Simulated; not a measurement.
# F12CdPt6, a composed functional: a self-consistent calculation at fixed positions

Program: an electronic-structure code (development build), plane waves with its own PAW datasets. The system is an isolated atom, molecule or cluster in a periodic box.

## Input

Lengths are in Å, energies in eV and positions fractional. Keys for the starting density, mixing and convergence are left out.

```yaml
crystal:
  lattice:
    - [14.98532, 0.0, 0.0]
    - [0.0, 14.930788, 0.0]
    - [0.0, 0.0, 14.329041]
  atoms:
    - { symbol: F, position: [0.48524959, 0.708532313, 0.617194804] }
    - { symbol: F, position: [0.361839412, 0.462668473, 0.696292149] }
    - { symbol: F, position: [0.377946138, 0.643083359, 0.354030166] }
    - { symbol: F, position: [0.546167513, 0.541041577, 0.632500724] }
    - { symbol: F, position: [0.628514401, 0.439925299, 0.48986679] }
    - { symbol: F, position: [0.562707377, 0.614552831, 0.453440733] }
    - { symbol: F, position: [0.448588223, 0.460354307, 0.366833048] }
    - { symbol: F, position: [0.370672702, 0.56115819, 0.514198947] }
    - { symbol: F, position: [0.43417279, 0.382173733, 0.553714893] }
    - { symbol: Cd, position: [0.496233384, 0.503178768, 0.501411304] }
    - { symbol: Pt, position: [0.290407041, 0.618393933, 0.442086902] }
    - { symbol: F, position: [0.621051887, 0.353499263, 0.649692092] }
    - { symbol: Pt, position: [0.34862917, 0.35845158, 0.642013564] }
    - { symbol: Pt, position: [0.567506116, 0.650205412, 0.695668094] }
    - { symbol: F, position: [0.634799393, 0.535691651, 0.303707851] }
    - { symbol: F, position: [0.519986404, 0.291467687, 0.38341069] }
    - { symbol: Pt, position: [0.435456904, 0.347686102, 0.30998124] }
    - { symbol: Pt, position: [0.648988447, 0.645821906, 0.3613099] }
    - { symbol: Pt, position: [0.709592959, 0.38382693, 0.561825578] }
kpoints:
  mp_grid: { grid: [1, 1, 1], shift: [0.0, 0.0, 0.0] }
magnetization:
  spin_polarized: false
scf:
  occupations: { method: gaussian, width: 0.085 }
  lower_state_search: "off"
hamiltonian:
  pseudopotentials: { kind: paw }
  xc: { exchange: { slater: 0.46, b88: 0.54 }, correlation: vwn5 }
basis:
  ecutwfc: 420
```

## Result

- Free energy: -92691.0741 eV per cell, -4878.4776 eV per atom (its zero depends on the PAW datasets)
- Energy extrapolated to zero smearing: -92691.0180 eV per cell
- Valence electrons: 212
- k-points at the start of the run: 1
- Spin: not polarised

Electrons near each atom are the smooth valence density's integral over a sphere (radii in Å: F 0.96, Cd 1.40, Pt 1.40). The spheres may overlap, only waves up to 11 Å⁻¹ are summed, and the values aren't ionic charges.

| Atom | Electrons |
|---|---|
| F 1 | 6.66 |
| F 2 | 6.78 |
| F 3 | 6.68 |
| F 4 | 6.74 |
| F 5 | 6.78 |
| F 6 | 6.74 |
| F 7 | 6.73 |
| F 8 | 6.81 |
| F 9 | 6.76 |
| Cd 10 | 18.90 |
| Pt 11 | 17.22 |
| F 12 | 6.66 |
| Pt 13 | 17.40 |
| Pt 14 | 17.00 |
| F 15 | 6.68 |
| F 16 | 6.68 |
| Pt 17 | 17.08 |
| Pt 18 | 17.03 |
| Pt 19 | 17.17 |

Long-wave Fourier components of the smooth valence density, as its integral over the cell times exp(-iG·r), in electrons:

| h k l | d, Å | Re | Im |
|---|---|---|---|
| 1 0 0 | 14.985 | -150 | -0.53 |
| 0 1 0 | 14.931 | -150 | 0.59 |
| 0 0 1 | 14.329 | -146 | 1.55 |
| 1 1 0 | 10.577 | 101 | 0.29 |
| 1 -1 0 | 10.577 | 110 | 1.29 |
| 1 0 1 | 10.356 | 99.4 | 0.03 |
| 1 0 -1 | 10.356 | 101 | 1.51 |
| 0 1 1 | 10.338 | 112 | -2.07 |
| 0 1 -1 | 10.338 | 101 | 0.84 |
| 1 1 1 | 8.510 | -71.8 | 0.09 |
| 1 1 -1 | 8.510 | -89.7 | -0.90 |
| 1 -1 1 | 8.510 | -77.3 | -0.18 |
| 1 -1 -1 | 8.510 | -55.5 | -2.18 |
| 2 0 0 | 7.493 | 33.7 | 0.31 |

This state isn't known to be the ground state.
